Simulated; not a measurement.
# Si4Te8, PBE: a self-consistent calculation at fixed positions

Program: an electronic-structure code (development build), plane waves with its own PAW datasets. The cell is strained, with displaced atoms. It was generated, and needn't be a real material.

## Input

Lengths are in Å, energies in eV and positions fractional. Keys for the starting density, mixing and convergence are left out.

```yaml
crystal:
  lattice:
    - [4.258879, 0.000759, -6.672291]
    - [-4.261267, 7.381259, -0.002362]
    - [4.263648, -0.000763, 6.675333]
  atoms:
    - { symbol: Si, position: [0.01118, 0.014927, 0.016023] }
    - { symbol: Si, position: [0.991078, 0.486849, 0.982848] }
    - { symbol: Si, position: [0.504809, 0.990599, 0.502908] }
    - { symbol: Si, position: [0.509611, 0.493144, 0.498766] }
    - { symbol: Te, position: [0.027422, 0.339711, 0.294086] }
    - { symbol: Te, position: [0.04104, 0.823784, 0.284952] }
    - { symbol: Te, position: [0.526785, 0.324124, 0.785841] }
    - { symbol: Te, position: [0.542063, 0.832808, 0.797879] }
    - { symbol: Te, position: [0.466735, 0.173843, 0.19955] }
    - { symbol: Te, position: [0.446453, 0.652364, 0.17924] }
    - { symbol: Te, position: [0.968458, 0.158755, 0.693988] }
    - { symbol: Te, position: [0.975891, 0.662938, 0.704676] }
kpoints:
  mp_grid: { grid: [3, 3, 3], shift: [0.0, 0.5, 0.0] }
magnetization:
  spin_polarized: false
scf:
  occupations: { method: methfessel_paxton, width: 0.0279 }
  lower_state_search: "off"
hamiltonian:
  pseudopotentials: { kind: paw }
  xc: pbe
basis:
  ecutwfc: 420
```

## Result

- Free energy: -58378.5672 eV per cell, -4864.8806 eV per atom (its zero depends on the PAW datasets)
- Energy extrapolated to zero smearing: -58378.5671 eV per cell
- Valence electrons: 144
- k-points at the start of the run: 14
- Spin: not polarised

Electrons near each atom are the smooth valence density's integral over a sphere (radii in Å: Si 1.40, Te 1.40). The spheres may overlap, only waves up to 11 Å⁻¹ are summed, and the values aren't ionic charges.

| Atom | Electrons |
|---|---|
| Si 1 | 2.73 |
| Si 2 | 2.77 |
| Si 3 | 2.73 |
| Si 4 | 2.73 |
| Te 5 | 13.90 |
| Te 6 | 13.91 |
| Te 7 | 13.91 |
| Te 8 | 13.90 |
| Te 9 | 13.91 |
| Te 10 | 13.90 |
| Te 11 | 13.90 |
| Te 12 | 13.90 |

Long-wave Fourier components of the smooth valence density, as its integral over the cell times exp(-iG·r), in electrons:

| h k l | d, Å | Re | Im |
|---|---|---|---|
| 0 1 0 | 7.381 | -1.91 | -0.97 |
| 1 0 -1 | 6.674 | 2.71 | 0.01 |
| 0 1 -1 | 6.461 | -0.20 | 0.13 |
| 0 0 1 | 6.460 | 1.99 | 0.57 |
| 1 0 0 | 6.458 | 0.66 | -2.39 |
| 1 -1 0 | 6.457 | -2.08 | -0.42 |
| 1 1 -1 | 4.951 | -0.04 | 2.79 |
| 1 -1 -1 | 4.950 | 2.05 | -0.64 |
| 1 -1 1 | 4.261 | -0.32 | 2.95 |
| 0 2 -1 | 4.060 | -2.47 | -0.93 |
| 0 1 1 | 4.060 | -0.97 | 4.23 |
| 1 1 0 | 4.059 | 1.25 | 3.39 |
| 1 -2 0 | 4.059 | 3.09 | 1.93 |
| 1 1 -2 | 3.812 | -0.49 | 0.36 |

This state isn't known to be the ground state.
